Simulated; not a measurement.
# Ni2S2Co3, PBE with on-site exact exchange: a self-consistent calculation at fixed positions

Program: an electronic-structure code (development build), plane waves with its own PAW datasets. The cell is a known structure type with other elements put in, at an estimated volume. It was generated, and needn't be a real material.

## Input

Lengths are in Å, energies in eV and positions fractional. Keys for the starting density, mixing and convergence are left out.

```yaml
crystal:
  lattice:
    - [4.94420344, 0.0, 0.0]
    - [2.42111342, 4.31084458, 0.0]
    - [2.42111342, 1.41704842, 4.07128298]
  atoms:
    - { symbol: Ni, position: [0.5, 0.5, 0.5], spin: 2.0 }
    - { symbol: S, position: [0.215, 0.215, 0.215] }
    - { symbol: S, position: [0.785, 0.785, 0.785] }
    - { symbol: Ni, position: [0.0, 0.0, 0.0], spin: 2.0 }
    - { symbol: Co, position: [0.0, 0.5, 0.5], spin: 3.0 }
    - { symbol: Co, position: [0.5, 0.0, 0.5], spin: 3.0 }
    - { symbol: Co, position: [0.5, 0.5, 0.0], spin: 3.0 }
kpoints:
  mp_grid: { grid: [5, 5, 5], shift: [0.5, 0.5, 0.5] }
magnetization:
  spin_polarized: true
scf:
  occupations: { method: fermi_dirac, width: 0.0763 }
hamiltonian:
  pseudopotentials: { kind: paw }
  xc: pbe
  hubbard:
    projectors: all-electron-ortho-atomic
    sites:
      - { species: Co, l: d, exx: { coeff: 0.23 } }
      - { species: Ni, l: d, exx: { coeff: 0.18 } }
basis:
  ecutwfc: 420
```

## Result

- Free energy: -28813.6296 eV per cell, -4116.2328 eV per atom (its zero depends on the PAW datasets)
- Energy extrapolated to zero smearing: -28813.6151 eV per cell
- Valence electrons: 99
- k-points at the start of the run: 63 (the crystal's symmetry wasn't imposed)
- Spin: collinear
- Total spin moment of the cell: about 7.2 μB

Electrons near each atom are the smooth valence density's integral over a sphere (radii in Å: Ni 1.38, S 1.32, Co 1.39). The spheres may overlap, only waves up to 11 Å⁻¹ are summed, and the values aren't ionic charges. The spin moments are the program's own, from other spheres that don't overlap.

| Atom | Electrons | Spin moment, μB |
|---|---|---|
| Ni 1 | 17.56 | 1.04 |
| S 2 | 6.10 | 0.03 |
| S 3 | 6.10 | 0.03 |
| Ni 4 | 17.61 | 0.97 |
| Co 5 | 17.66 | 1.50 |
| Co 6 | 17.61 | 1.66 |
| Co 7 | 17.58 | 1.83 |

Long-wave Fourier components of the smooth valence density, as its integral over the cell times exp(-iG·r), in electrons:

| h k l | d, Å | Re | Im |
|---|---|---|---|
| 0 1 0 | 4.071 | -12.5 | 0.00 |
| 0 0 1 | 4.071 | -12.6 | 0.00 |
| 1 0 0 | 4.071 | -12.5 | 0.00 |
| 1 1 1 | 4.016 | 37.9 | 0.00 |
| 1 1 0 | 3.514 | 9.56 | 0.00 |
| 1 0 1 | 3.514 | 9.61 | 0.00 |
| 0 1 1 | 3.514 | 9.63 | 0.00 |
| 0 1 -1 | 2.498 | 17.0 | 0.00 |
| 1 -1 0 | 2.498 | 16.9 | 0.00 |
| 1 0 -1 | 2.498 | 16.9 | 0.00 |
| 1 2 1 | 2.472 | 15.4 | 0.00 |
| 1 1 2 | 2.472 | 15.4 | 0.00 |
| 2 1 1 | 2.472 | 15.6 | 0.00 |
| 1 -1 1 | 2.129 | 30.6 | 0.00 |

This state isn't known to be the ground state.
